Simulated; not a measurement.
# S2O8H4, a composed functional: a self-consistent calculation at fixed positions

Program: an electronic-structure code (development build), plane waves with its own PAW datasets. The cell is strained, with displaced atoms. It was generated, and needn't be a real material.

## Input

Lengths are in Å, energies in eV and positions fractional. Keys for the starting density, mixing and convergence are left out.

```yaml
crystal:
  lattice:
    - [0.054032, 4.755524, 0.006858]
    - [4.256764, -2.330697, 0.0686]
    - [-1.126546, 2.354987, -8.241664]
  atoms:
    - { symbol: S, position: [0.081087, 0.75043, 0.737886] }
    - { symbol: S, position: [0.939379, 0.268093, 0.252797] }
    - { symbol: O, position: [0.735768, 0.475409, 0.808472] }
    - { symbol: O, position: [0.086983, 0.002794, 0.665725] }
    - { symbol: O, position: [0.227953, 0.482686, 0.181187] }
    - { symbol: O, position: [0.927589, 0.010578, 0.323259] }
    - { symbol: O, position: [0.287347, 0.887705, 0.887004] }
    - { symbol: O, position: [0.271376, 0.593269, 0.617237] }
    - { symbol: O, position: [0.721761, 0.108259, 0.108625] }
    - { symbol: O, position: [0.74309, 0.424101, 0.390865] }
    - { symbol: H, position: [0.469763, 0.119487, 0.868256] }
    - { symbol: H, position: [0.206862, 0.376449, 0.642522] }
    - { symbol: H, position: [0.50052, 0.866572, 0.130896] }
    - { symbol: H, position: [0.766721, 0.629168, 0.358658] }
kpoints:
  mp_grid: { grid: [4, 4, 3], shift: [0.5, 0.0, 0.5] }
magnetization:
  spin_polarized: false
scf:
  occupations: { method: fermi_dirac }
  lower_state_search: "off"
hamiltonian:
  pseudopotentials: { kind: paw }
  xc: { exchange: { rpbe: 0.6, b88: 0.4 }, correlation: lda }
basis:
  ecutwfc: 420
```

## Result

- Free energy: -6518.1386 eV per cell, -465.5813 eV per atom (its zero depends on the PAW datasets)
- Energy extrapolated to zero smearing: -6518.1386 eV per cell
- Valence electrons: 64
- k-points at the start of the run: 24
- Spin: not polarised

Electrons near each atom are the smooth valence density's integral over a sphere (radii in Å: S 1.32, O 0.95, H 0.66). The spheres may overlap, only waves up to 11 Å⁻¹ are summed, and the values aren't ionic charges.

| Atom | Electrons |
|---|---|
| S 1 | 8.62 |
| S 2 | 9.54 |
| O 3 | 5.70 |
| O 4 | 5.86 |
| O 5 | 6.07 |
| O 6 | 5.89 |
| O 7 | 5.86 |
| O 8 | 6.09 |
| O 9 | 5.81 |
| O 10 | 5.96 |
| H 11 | 0.81 |
| H 12 | 0.92 |
| H 13 | 0.65 |
| H 14 | 0.85 |

Long-wave Fourier components of the smooth valence density, as its integral over the cell times exp(-iG·r), in electrons:

| h k l | d, Å | Re | Im |
|---|---|---|---|
| 0 0 1 | 8.225 | -1.23 | 0.31 |
| 0 1 0 | 4.232 | -1.22 | -1.18 |
| 1 0 0 | 4.134 | 11.4 | -0.64 |
| 0 0 2 | 4.112 | -16.5 | -1.22 |
| 1 -1 1 | 4.056 | 9.76 | 0.27 |
| 0 1 -1 | 4.026 | 17.8 | -0.85 |
| 1 0 1 | 3.981 | 5.42 | -2.07 |
| 1 -1 0 | 3.918 | -7.00 | 0.28 |
| 0 1 1 | 3.546 | -7.09 | -0.62 |
| 1 0 -1 | 3.460 | -16.5 | 1.96 |
| 1 -1 2 | 3.409 | 14.7 | -0.41 |
| 0 1 -2 | 3.208 | 2.24 | 0.92 |
| 1 0 2 | 3.207 | -20.9 | -0.53 |
| 1 -1 -1 | 3.177 | -22.1 | 1.71 |

This state isn't known to be the ground state.
